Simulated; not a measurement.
# PrCo2H2, r2SCAN +U: a self-consistent calculation at fixed positions

Program: an electronic-structure code (development build), plane waves with its own PAW datasets. The cell is a known structure type with other elements put in, at an estimated volume. It was generated, and needn't be a real material.

## Input

Lengths are in Å, energies in eV and positions fractional. Keys for the starting density, mixing and convergence are left out.

```yaml
crystal:
  lattice:
    - [0.0, 3.64235749, 0.0]
    - [3.64235749, 0.0, 0.0]
    - [1.82117925, 1.82117925, -5.03614071]
  atoms:
    - { symbol: Pr, position: [0.0, 0.0, 0.0], spin: 2.0 }
    - { symbol: Co, position: [0.75, 0.25, 0.5], spin: -3.0 }
    - { symbol: Co, position: [0.25, 0.75, 0.5], spin: 3.0 }
    - { symbol: H, position: [0.375, 0.375, 0.25] }
    - { symbol: H, position: [0.625, 0.625, 0.75] }
kpoints:
  mp_grid: { grid: [5, 5, 4], shift: [0.0, 0.0, 0.0] }
magnetization:
  spin_polarized: true
scf:
  occupations: { method: tetrahedron }
hamiltonian:
  pseudopotentials: { kind: paw }
  xc: r2scan
  hubbard:
    projectors: all-electron-ortho-atomic
    sites:
      - { species: Co, l: d, u: 7.35, j: 0.52 }
      - { species: Pr, l: f, u: 7.33, j: 0.74 }
basis:
  ecutwfc: 500
```

## Result

- Free energy: -17238.5003 eV per cell, -3447.7001 eV per atom (its zero depends on the PAW datasets)
- Valence electrons: 49
- k-points at the start of the run: 51 (the crystal's symmetry wasn't imposed)
- Spin: collinear
- Total spin moment of the cell: about 2.9 μB

Electrons near each atom are the smooth valence density's integral over a sphere (radii in Å: Pr 1.40, Co 1.39, H 0.66). The spheres may overlap, only waves up to 11 Å⁻¹ are summed, and the values aren't ionic charges. The spin moments are the program's own, from other spheres that don't overlap.

| Atom | Electrons | Spin moment, μB |
|---|---|---|
| Pr 1 | 10.50 | 2.26 |
| Co 2 | 16.47 | -1.79 |
| Co 3 | 16.46 | 1.85 |
| H 4 | 0.56 | -0.01 |
| H 5 | 0.56 | 0.01 |

Long-wave Fourier components of the smooth valence density, as its integral over the cell times exp(-iG·r), in electrons:

| h k l | d, Å | Re | Im |
|---|---|---|---|
| 0 0 1 | 5.036 | -21.0 | 0.00 |
| 0 1 1 | 3.425 | 5.56 | 0.00 |
| 1 0 1 | 3.425 | 5.55 | -0.01 |
| 0 1 0 | 3.425 | 5.56 | -0.01 |
| 1 0 0 | 3.425 | 5.55 | 0.01 |
| 1 -1 0 | 2.575 | -17.7 | 0.00 |
| 1 1 1 | 2.575 | -17.7 | 0.00 |
| 0 0 2 | 2.518 | 25.8 | 0.01 |
| 0 1 2 | 2.469 | 4.70 | 0.01 |
| 1 0 2 | 2.469 | 4.75 | -0.01 |
| 0 1 -1 | 2.469 | 4.70 | -0.01 |
| 1 0 -1 | 2.469 | 4.75 | 0.01 |
| 1 1 2 | 2.293 | 24.9 | -0.01 |
| 1 -1 1 | 2.293 | 24.9 | -0.01 |

A later search on this cell and these settings reached a lower state, so the state above isn't the ground state. An open f shell has many self-consistent states, and a run often ends in a higher one.
